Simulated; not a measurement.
# Ho2Si4Pt4, PBE: a self-consistent calculation at fixed positions

Program: an electronic-structure code (development build), plane waves with its own PAW datasets. The cell is strained, with displaced atoms. It was generated, and needn't be a real material.

## Input

Lengths are in Å, energies in eV and positions fractional. Keys for the starting density, mixing and convergence are left out.

```yaml
crystal:
  lattice:
    - [-2.017575, 6.25859, 4.78242]
    - [4.148518, -0.022247, 0.075978]
    - [1.973082, 2.158738, -4.892993]
  atoms:
    - { symbol: Ho, position: [0.996805, 0.984284, 0.008842] }
    - { symbol: Ho, position: [0.497365, 0.0283, 0.490982] }
    - { symbol: Si, position: [0.181329, 0.381659, 0.442599] }
    - { symbol: Si, position: [0.674218, 0.352181, 0.924967] }
    - { symbol: Si, position: [0.30167, 0.629291, 0.054563] }
    - { symbol: Si, position: [0.801627, 0.636833, 0.553543] }
    - { symbol: Pt, position: [0.363148, 0.249117, 0.881145] }
    - { symbol: Pt, position: [0.869681, 0.229937, 0.390366] }
    - { symbol: Pt, position: [0.128183, 0.727979, 0.640512] }
    - { symbol: Pt, position: [0.639691, 0.770246, 0.111223] }
kpoints:
  mp_grid: { grid: [3, 5, 4], shift: [0.0, 0.5, 0.0] }
magnetization:
  spin_polarized: false
scf:
  occupations: { method: fermi_dirac }
  lower_state_search: "off"
hamiltonian:
  pseudopotentials: { kind: paw }
  xc: pbe
basis:
  ecutwfc: 420
```

## Result

- Free energy: -75278.4357 eV per cell, -7527.8436 eV per atom (its zero depends on the PAW datasets)
- Energy extrapolated to zero smearing: -75277.7067 eV per cell
- Valence electrons: 130
- k-points at the start of the run: 31
- Spin: not polarised

Electrons near each atom are the smooth valence density's integral over a sphere (radii in Å: Ho 1.40, Si 1.40, Pt 1.40). The spheres may overlap, only waves up to 11 Å⁻¹ are summed, and the values aren't ionic charges.

| Atom | Electrons |
|---|---|
| Ho 1 | 18.95 |
| Ho 2 | 18.94 |
| Si 3 | 3.91 |
| Si 4 | 3.92 |
| Si 5 | 3.94 |
| Si 6 | 3.93 |
| Pt 7 | 17.33 |
| Pt 8 | 17.29 |
| Pt 9 | 17.34 |
| Pt 10 | 17.30 |

Long-wave Fourier components of the smooth valence density, as its integral over the cell times exp(-iG·r), in electrons:

| h k l | d, Å | Re | Im |
|---|---|---|---|
| 1 0 0 | 7.660 | 1.26 | 0.36 |
| 0 0 1 | 5.227 | 1.28 | 0.89 |
| 1 0 -1 | 4.900 | -23.8 | -1.48 |
| 1 0 1 | 3.903 | 27.6 | -0.02 |
| 0 1 0 | 3.869 | 27.8 | -1.36 |
| 2 0 0 | 3.830 | 20.3 | 0.52 |
| 1 -1 -1 | 3.769 | 28.6 | 1.70 |
| 1 -1 0 | 3.698 | -0.08 | -0.74 |
| 0 1 1 | 3.626 | 0.69 | 1.04 |
| 2 0 -1 | 3.518 | -3.49 | -0.57 |
| 1 1 0 | 3.252 | -1.93 | 8.04 |
| 2 -1 -1 | 3.181 | -1.39 | -3.26 |
| 2 -1 0 | 2.968 | -12.0 | 4.27 |
| 1 1 1 | 2.939 | -12.0 | -0.02 |

This state isn't known to be the ground state.
